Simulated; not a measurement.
# Ba8Br15I, a composed functional: a self-consistent calculation at fixed positions

Program: an electronic-structure code (development build), plane waves with its own PAW datasets. The cell is a crystal's, with a point defect. It was generated, and needn't be a real material.

## Input

Lengths are in Å, energies in eV and positions fractional. Keys for the starting density, mixing and convergence are left out.

```yaml
crystal:
  lattice:
    - [8.297315, 5.101513, -0.000509]
    - [-8.184953, 4.914038, -0.044317]
    - [0.026273, -0.044856, 9.897409]
  atoms:
    - { symbol: Ba, position: [0.218276, 0.007826, 0.120492] }
    - { symbol: Ba, position: [0.740445, 0.507662, 0.089413] }
    - { symbol: Ba, position: [0.522435, 0.274239, 0.603717] }
    - { symbol: Ba, position: [0.999425, 0.735388, 0.621978] }
    - { symbol: Ba, position: [0.007199, 0.27895, 0.37656] }
    - { symbol: Ba, position: [0.525157, 0.725292, 0.409829] }
    - { symbol: Ba, position: [0.262432, 0.507012, 0.876103] }
    - { symbol: Ba, position: [0.747102, 0.005083, 0.877303] }
    - { symbol: Br, position: [0.196842, 0.079175, 0.40833] }
    - { symbol: Br, position: [0.742627, 0.591184, 0.439901] }
    - { symbol: Br, position: [0.492646, 0.178349, 0.940884] }
    - { symbol: Br, position: [0.024787, 0.684773, 0.880581] }
    - { symbol: Br, position: [0.941651, 0.282485, 0.061967] }
    - { symbol: Br, position: [0.463884, 0.812337, 0.069523] }
    - { symbol: Br, position: [0.338319, 0.466415, 0.589843] }
    - { symbol: Br, position: [0.784833, 0.886585, 0.588429] }
    - { symbol: Br, position: [0.141486, 0.099004, 0.790418] }
    - { symbol: Br, position: [0.606575, 0.558613, 0.838991] }
    - { symbol: Br, position: [0.59515, 0.153872, 0.317253] }
    - { symbol: Br, position: [0.064937, 0.611755, 0.326453] }
    - { symbol: I, position: [0.869692, 0.382949, 0.66428] }
    - { symbol: Br, position: [0.398123, 0.867151, 0.655583] }
    - { symbol: Br, position: [0.380859, 0.40524, 0.155752] }
    - { symbol: Br, position: [0.868064, 0.902151, 0.157512] }
kpoints:
  mp_grid: { grid: [2, 2, 2], shift: [0.0, 0.0, 0.0] }
magnetization:
  spin_polarized: false
scf:
  occupations: { method: gaussian, width: 0.1038 }
  lower_state_search: "off"
hamiltonian:
  pseudopotentials: { kind: paw }
  xc: { exchange: slater, correlation: vwn5 }
basis:
  ecutwfc: 420
```

## Result

- Free energy: -94060.8955 eV per cell, -3919.2040 eV per atom (its zero depends on the PAW datasets)
- Energy extrapolated to zero smearing: -94060.8955 eV per cell
- Valence electrons: 202
- k-points at the start of the run: 8
- Spin: not polarised

Electrons near each atom are the smooth valence density's integral over a sphere (radii in Å: Ba 1.40, Br 1.40, I 1.40). The spheres may overlap, only waves up to 11 Å⁻¹ are summed, and the values aren't ionic charges.

| Atom | Electrons |
|---|---|
| Ba 1 | 7.34 |
| Ba 2 | 7.33 |
| Ba 3 | 7.35 |
| Ba 4 | 7.50 |
| Ba 5 | 7.31 |
| Ba 6 | 7.39 |
| Ba 7 | 7.32 |
| Ba 8 | 7.32 |
| Br 9 | 6.12 |
| Br 10 | 6.21 |
| Br 11 | 6.11 |
| Br 12 | 6.21 |
| Br 13 | 6.11 |
| Br 14 | 6.08 |
| Br 15 | 6.18 |
| Br 16 | 6.18 |
| Br 17 | 6.04 |
| Br 18 | 6.13 |
| Br 19 | 6.04 |
| Br 20 | 6.09 |
| I 21 | 15.23 |
| Br 22 | 6.05 |
| Br 23 | 6.08 |
| Br 24 | 6.08 |

Long-wave Fourier components of the smooth valence density, as its integral over the cell times exp(-iG·r), in electrons:

| h k l | d, Å | Re | Im |
|---|---|---|---|
| 0 0 1 | 9.897 | -5.70 | 13.2 |
| 1 0 0 | 8.645 | 4.87 | 11.2 |
| 0 1 0 | 8.473 | -14.0 | -5.15 |
| 1 -1 0 | 8.239 | -0.90 | -7.51 |
| 1 0 -1 | 6.527 | 0.90 | -8.18 |
| 1 0 1 | 6.495 | -9.98 | -2.33 |
| 0 1 -1 | 6.470 | 7.67 | 7.54 |
| 0 1 1 | 6.403 | 8.04 | -10.4 |
| 1 -1 1 | 6.349 | 4.95 | -6.66 |
| 1 -1 -1 | 6.315 | 0.90 | 11.1 |
| 1 1 0 | 5.007 | -4.55 | -9.56 |
| 0 0 2 | 4.949 | 4.08 | -11.0 |
| 2 -1 0 | 4.863 | -8.65 | -12.7 |
| 1 -2 0 | 4.771 | 10.4 | -6.85 |

This state isn't known to be the ground state.
